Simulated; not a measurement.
# Ge4Co4Lu4, r2SCAN: a self-consistent calculation at fixed positions

Program: an electronic-structure code (development build), plane waves with its own PAW datasets. The cell is a known structure type with other elements put in, at an estimated volume. It was generated, and needn't be a real material.

## Input

Lengths are in Å, energies in eV and positions fractional. Keys for the starting density, mixing and convergence are left out.

```yaml
crystal:
  lattice:
    - [6.636017, 0.0, 0.0]
    - [0.0, 4.153422, 0.0]
    - [0.0, 0.0, 7.381781]
  atoms:
    - { symbol: Ge, position: [0.788, 0.25, 0.607] }
    - { symbol: Ge, position: [0.712, 0.75, 0.107] }
    - { symbol: Ge, position: [0.288, 0.25, 0.893] }
    - { symbol: Ge, position: [0.212, 0.75, 0.393] }
    - { symbol: Co, position: [0.155, 0.25, 0.561] }
    - { symbol: Co, position: [0.345, 0.75, 0.061] }
    - { symbol: Co, position: [0.655, 0.25, 0.939] }
    - { symbol: Co, position: [0.845, 0.75, 0.439] }
    - { symbol: Lu, position: [0.506, 0.25, 0.301] }
    - { symbol: Lu, position: [0.994, 0.75, 0.801] }
    - { symbol: Lu, position: [0.006, 0.25, 0.199] }
    - { symbol: Lu, position: [0.494, 0.75, 0.699] }
kpoints:
  mp_grid: { grid: [3, 4, 3], shift: [0.0, 0.5, 0.5] }
magnetization:
  spin_polarized: false
scf:
  occupations: { method: methfessel_paxton, width: 0.0229 }
  lower_state_search: "off"
hamiltonian:
  pseudopotentials: { kind: paw }
  xc: r2scan
basis:
  ecutwfc: 500
```

## Result

- Free energy: -96719.9293 eV per cell, -8059.9941 eV per atom (its zero depends on the PAW datasets)
- Energy extrapolated to zero smearing: -96719.9290 eV per cell
- Valence electrons: 224
- k-points at the start of the run: 8
- Spin: not polarised

Electrons near each atom are the smooth valence density's integral over a sphere (radii in Å: Ge 1.40, Co 1.39, Lu 1.40). The spheres may overlap, only waves up to 11 Å⁻¹ are summed, and the values aren't ionic charges.

| Atom | Electrons |
|---|---|
| Ge 1 | 13.30 |
| Ge 2 | 13.30 |
| Ge 3 | 13.30 |
| Ge 4 | 13.30 |
| Co 5 | 16.84 |
| Co 6 | 16.84 |
| Co 7 | 16.84 |
| Co 8 | 16.84 |
| Lu 9 | 22.90 |
| Lu 10 | 22.90 |
| Lu 11 | 22.90 |
| Lu 12 | 22.90 |

Long-wave Fourier components of the smooth valence density, as its integral over the cell times exp(-iG·r), in electrons:

| h k l | d, Å | Re | Im |
|---|---|---|---|
| 1 0 1 | 4.935 | -13.6 | 0.00 |
| 1 0 -1 | 4.935 | -13.6 | 0.00 |
| 0 0 2 | 3.691 | -11.7 | 0.00 |
| 0 1 1 | 3.620 | -24.6 | 0.00 |
| 0 1 -1 | 3.620 | 24.6 | 0.00 |
| 2 0 0 | 3.318 | 16.3 | 0.00 |
| 1 0 2 | 3.225 | 6.62 | 0.00 |
| 1 0 -2 | 3.225 | -6.62 | 0.00 |
| 1 1 1 | 3.178 | 8.72 | 0.00 |
| 1 1 -1 | 3.178 | 8.72 | 0.00 |
| 1 -1 1 | 3.178 | -8.72 | 0.00 |
| 1 -1 -1 | 3.178 | -8.72 | 0.00 |
| 2 0 1 | 3.026 | 1.53 | 0.00 |
| 2 0 -1 | 3.026 | -1.53 | 0.00 |

This state isn't known to be the ground state.
